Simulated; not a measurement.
# Al4Tb2Ge2Ni, PBE: a self-consistent calculation at fixed positions

Program: an electronic-structure code (development build), plane waves with its own PAW datasets. The cell is disordered. It was generated, and needn't be a real material.

## Input

Lengths are in Å, energies in eV and positions fractional. Keys for the starting density, mixing and convergence are left out.

```yaml
crystal:
  lattice:
    - [4.959974, -0.732848, -0.340713]
    - [-0.811866, 7.181585, -0.852396]
    - [-0.727031, -1.099823, 4.976056]
  atoms:
    - { symbol: Al, position: [0.807654, 0.016948, 0.761599] }
    - { symbol: Al, position: [0.086276, 0.393245, 0.487471] }
    - { symbol: Al, position: [0.683529, 0.520448, 0.572825] }
    - { symbol: Al, position: [0.685382, 0.323437, 0.875652] }
    - { symbol: Tb, position: [0.221342, 0.824174, 0.679875] }
    - { symbol: Tb, position: [0.322555, 0.541164, 0.090719] }
    - { symbol: Ge, position: [0.892316, 0.736049, 0.073889] }
    - { symbol: Ge, position: [0.661493, 0.114186, 0.194789] }
    - { symbol: Ni, position: [0.232157, 0.089354, 0.358232] }
kpoints:
  mp_grid: { grid: [4, 3, 4], shift: [0.0, 0.5, 0.5] }
magnetization:
  spin_polarized: false
scf:
  occupations: { method: fermi_dirac }
  lower_state_search: "off"
hamiltonian:
  pseudopotentials: { kind: paw }
  xc: pbe
basis:
  ecutwfc: 420
```

## Result

- Free energy: -36456.2428 eV per cell, -4050.6936 eV per atom (its zero depends on the PAW datasets)
- Energy extrapolated to zero smearing: -36455.4735 eV per cell
- Valence electrons: 96
- k-points at the start of the run: 24
- Spin: not polarised

Electrons near each atom are the smooth valence density's integral over a sphere (radii in Å: Al 1.40, Tb 1.40, Ge 1.40, Ni 1.38). The spheres may overlap, only waves up to 11 Å⁻¹ are summed, and the values aren't ionic charges.

| Atom | Electrons |
|---|---|
| Al 1 | 2.20 |
| Al 2 | 2.41 |
| Al 3 | 2.35 |
| Al 4 | 2.34 |
| Tb 5 | 17.08 |
| Tb 6 | 17.05 |
| Ge 7 | 13.11 |
| Ge 8 | 13.12 |
| Ni 9 | 17.51 |

Long-wave Fourier components of the smooth valence density, as its integral over the cell times exp(-iG·r), in electrons:

| h k l | d, Å | Re | Im |
|---|---|---|---|
| 0 1 0 | 6.559 | 11.4 | 11.4 |
| 0 1 -1 | 4.743 | -1.55 | 14.3 |
| 0 0 1 | 4.714 | 9.05 | -19.9 |
| 1 0 0 | 4.689 | 1.54 | -23.3 |
| 1 -1 0 | 4.568 | -4.12 | -12.7 |
| 1 0 -1 | 3.893 | -5.91 | 9.02 |
| 1 1 -1 | 3.405 | -9.81 | 14.6 |
| 1 1 0 | 3.342 | 9.08 | 10.4 |
| 0 2 -1 | 3.326 | 31.7 | 6.89 |
| 0 1 1 | 3.296 | -32.7 | 4.99 |
| 1 -1 -1 | 3.293 | -1.71 | 24.0 |
| 0 2 0 | 3.280 | 2.09 | -20.0 |
| 1 -1 1 | 3.268 | 5.81 | 2.82 |
| 1 -2 0 | 3.213 | -14.9 | -20.1 |

This state isn't known to be the ground state.
